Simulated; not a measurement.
# H10Hf6, r2SCAN: a self-consistent calculation at fixed positions

Program: an electronic-structure code (development build), plane waves with its own PAW datasets. The cell is a known structure type with other elements put in, at an estimated volume, with no exact symmetry. It was generated, and needn't be a real material.

## Input

Lengths are in Å, energies in eV and positions fractional. Keys for the starting density, mixing and convergence are left out.

```yaml
crystal:
  lattice:
    - [5.05942678, -0.03431259, -0.05099789]
    - [-0.06598034, 9.90325909, 0.12852378]
    - [-0.03884245, 0.05090631, 3.88339571]
  atoms:
    - { symbol: H, position: [0.30451, 0.379998, 0.507976] }
    - { symbol: H, position: [0.698059, 0.614243, 0.500631] }
    - { symbol: H, position: [0.800226, 0.114243, 0.500909] }
    - { symbol: H, position: [0.190741, 0.883259, 0.508059] }
    - { symbol: Hf, position: [0.003126, 0.998692, 0.006093] }
    - { symbol: Hf, position: [0.506855, 0.497422, 0.002309] }
    - { symbol: Hf, position: [0.355834, 0.132152, 0.508094] }
    - { symbol: Hf, position: [0.643873, 0.873419, 0.492652] }
    - { symbol: Hf, position: [0.851536, 0.369288, 0.508384] }
    - { symbol: Hf, position: [0.148705, 0.62951, 0.506651] }
    - { symbol: H, position: [0.00158, 0.499978, 0.993715] }
    - { symbol: H, position: [0.49968, 0.999011, 0.99875] }
    - { symbol: H, position: [0.117516, 0.230807, 0.001194] }
    - { symbol: H, position: [0.882106, 0.773218, 0.010139] }
    - { symbol: H, position: [0.621273, 0.270233, 0.996515] }
    - { symbol: H, position: [0.383011, 0.728519, 0.007287] }
kpoints:
  mp_grid: { grid: [4, 2, 5], shift: [0.5, 0.0, 0.0] }
magnetization:
  spin_polarized: false
scf:
  occupations: { method: fermi_dirac, width: 0.0884 }
  lower_state_search: "off"
hamiltonian:
  pseudopotentials: { kind: paw }
  xc: r2scan
basis:
  ecutwfc: 500
```

## Result

- Free energy: -94553.6886 eV per cell, -5909.6055 eV per atom (its zero depends on the PAW datasets)
- Energy extrapolated to zero smearing: -94553.5927 eV per cell
- Valence electrons: 166
- k-points at the start of the run: 20
- Spin: not polarised

Electrons near each atom are the smooth valence density's integral over a sphere (radii in Å: H 0.66, Hf 1.40). The spheres may overlap, only waves up to 11 Å⁻¹ are summed, and the values aren't ionic charges.

| Atom | Electrons |
|---|---|
| H 1 | 0.59 |
| H 2 | 0.59 |
| H 3 | 0.59 |
| H 4 | 0.59 |
| Hf 5 | 23.99 |
| Hf 6 | 23.98 |
| Hf 7 | 23.87 |
| Hf 8 | 23.88 |
| Hf 9 | 23.89 |
| Hf 10 | 23.85 |
| H 11 | 0.59 |
| H 12 | 0.59 |
| H 13 | 0.58 |
| H 14 | 0.58 |
| H 15 | 0.59 |
| H 16 | 0.58 |

Long-wave Fourier components of the smooth valence density, as its integral over the cell times exp(-iG·r), in electrons:

| h k l | d, Å | Re | Im |
|---|---|---|---|
| 0 1 0 | 9.900 | 0.19 | -0.94 |
| 1 0 0 | 5.058 | -0.97 | 0.51 |
| 0 2 0 | 4.950 | 37.7 | 1.21 |
| 1 -1 0 | 4.528 | 6.06 | -1.57 |
| 1 1 0 | 4.481 | 7.37 | -0.05 |
| 0 0 1 | 3.882 | -38.5 | 0.98 |
| 0 1 1 | 3.646 | 1.49 | -1.29 |
| 0 1 -1 | 3.583 | -1.75 | 2.14 |
| 1 -2 0 | 3.561 | 58.9 | 1.62 |
| 1 2 0 | 3.515 | -58.8 | 1.03 |
| 0 3 0 | 3.300 | 0.41 | 1.42 |
| 1 0 -1 | 3.109 | -0.45 | -0.07 |
| 0 2 1 | 3.094 | 39.3 | -0.16 |
| 1 0 1 | 3.050 | 2.07 | 0.96 |

This state isn't known to be the ground state.
